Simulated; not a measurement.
# Ge8Pt4Tb4, PBEsol: a self-consistent calculation at fixed positions

Program: an electronic-structure code (development build), plane waves with its own PAW datasets. The cell is a known structure type with other elements put in, at an estimated volume. It was generated, and needn't be a real material.

## Input

Lengths are in Å, energies in eV and positions fractional. Keys for the starting density, mixing and convergence are left out.

```yaml
crystal:
  lattice:
    - [0.0, 8.827732, 0.0]
    - [4.354014, 0.0, 0.0]
    - [2.177007, 4.413866, -8.202832]
  atoms:
    - { symbol: Ge, position: [0.42482, 0.42482, 0.15036] }
    - { symbol: Ge, position: [0.57518, 0.57518, 0.84964] }
    - { symbol: Pt, position: [0.60165, 0.35253, 0.29494] }
    - { symbol: Pt, position: [0.10341, 0.35253, 0.29494] }
    - { symbol: Pt, position: [0.39835, 0.64747, 0.70506] }
    - { symbol: Pt, position: [0.89659, 0.64747, 0.70506] }
    - { symbol: Tb, position: [0.20244, 0.20244, 0.59512] }
    - { symbol: Tb, position: [0.79756, 0.79756, 0.40488] }
    - { symbol: Ge, position: [0.07463, 0.57463, 0.85074] }
    - { symbol: Ge, position: [0.92537, 0.42537, 0.14926] }
    - { symbol: Tb, position: [0.23683, 0.0, 0.0] }
    - { symbol: Tb, position: [0.76317, 0.0, 0.0] }
    - { symbol: Ge, position: [0.5486, 0.19925, 0.6015] }
    - { symbol: Ge, position: [0.8499, 0.19925, 0.6015] }
    - { symbol: Ge, position: [0.4514, 0.80075, 0.3985] }
    - { symbol: Ge, position: [0.1501, 0.80075, 0.3985] }
kpoints:
  mp_grid: { grid: [3, 4, 3], shift: [0.0, 0.0, 0.5] }
magnetization:
  spin_polarized: false
scf:
  occupations: { method: fermi_dirac }
  lower_state_search: "off"
hamiltonian:
  pseudopotentials: { kind: paw }
  xc: pbesol
basis:
  ecutwfc: 420
```

## Result

- Free energy: -122906.7858 eV per cell, -7681.6741 eV per atom (its zero depends on the PAW datasets)
- Energy extrapolated to zero smearing: -122905.0908 eV per cell
- Valence electrons: 260
- k-points at the start of the run: 14
- Spin: not polarised

Electrons near each atom are the smooth valence density's integral over a sphere (radii in Å: Ge 1.40, Pt 1.40, Tb 1.40). The spheres may overlap, only waves up to 11 Å⁻¹ are summed, and the values aren't ionic charges.

| Atom | Electrons |
|---|---|
| Ge 1 | 13.02 |
| Ge 2 | 13.02 |
| Pt 3 | 17.22 |
| Pt 4 | 17.22 |
| Pt 5 | 17.22 |
| Pt 6 | 17.22 |
| Tb 7 | 16.92 |
| Tb 8 | 16.92 |
| Ge 9 | 13.17 |
| Ge 10 | 13.17 |
| Tb 11 | 16.79 |
| Tb 12 | 16.79 |
| Ge 13 | 13.14 |
| Ge 14 | 13.14 |
| Ge 15 | 13.14 |
| Ge 16 | 13.14 |

Long-wave Fourier components of the smooth valence density, as its integral over the cell times exp(-iG·r), in electrons:

| h k l | d, Å | Re | Im |
|---|---|---|---|
| 0 0 1 | 8.203 | -23.9 | 0.00 |
| 1 0 0 | 7.774 | 3.38 | 0.00 |
| 1 0 1 | 7.774 | 3.38 | 0.00 |
| 1 0 2 | 4.649 | 1.90 | 0.00 |
| 1 0 -1 | 4.649 | 1.90 | 0.00 |
| 2 0 1 | 4.414 | -24.4 | 0.00 |
| 0 1 0 | 4.208 | -22.3 | 0.00 |
| 0 1 1 | 4.208 | -22.3 | 0.00 |
| 0 0 2 | 4.101 | -8.01 | 0.00 |
| 1 1 1 | 3.905 | 4.45 | 0.00 |
| 1 -1 0 | 3.905 | 4.45 | 0.00 |
| 2 0 0 | 3.887 | 1.82 | 0.00 |
| 2 0 2 | 3.887 | 1.82 | 0.00 |
| 1 1 0 | 3.526 | 0.18 | 0.00 |

This state isn't known to be the ground state.
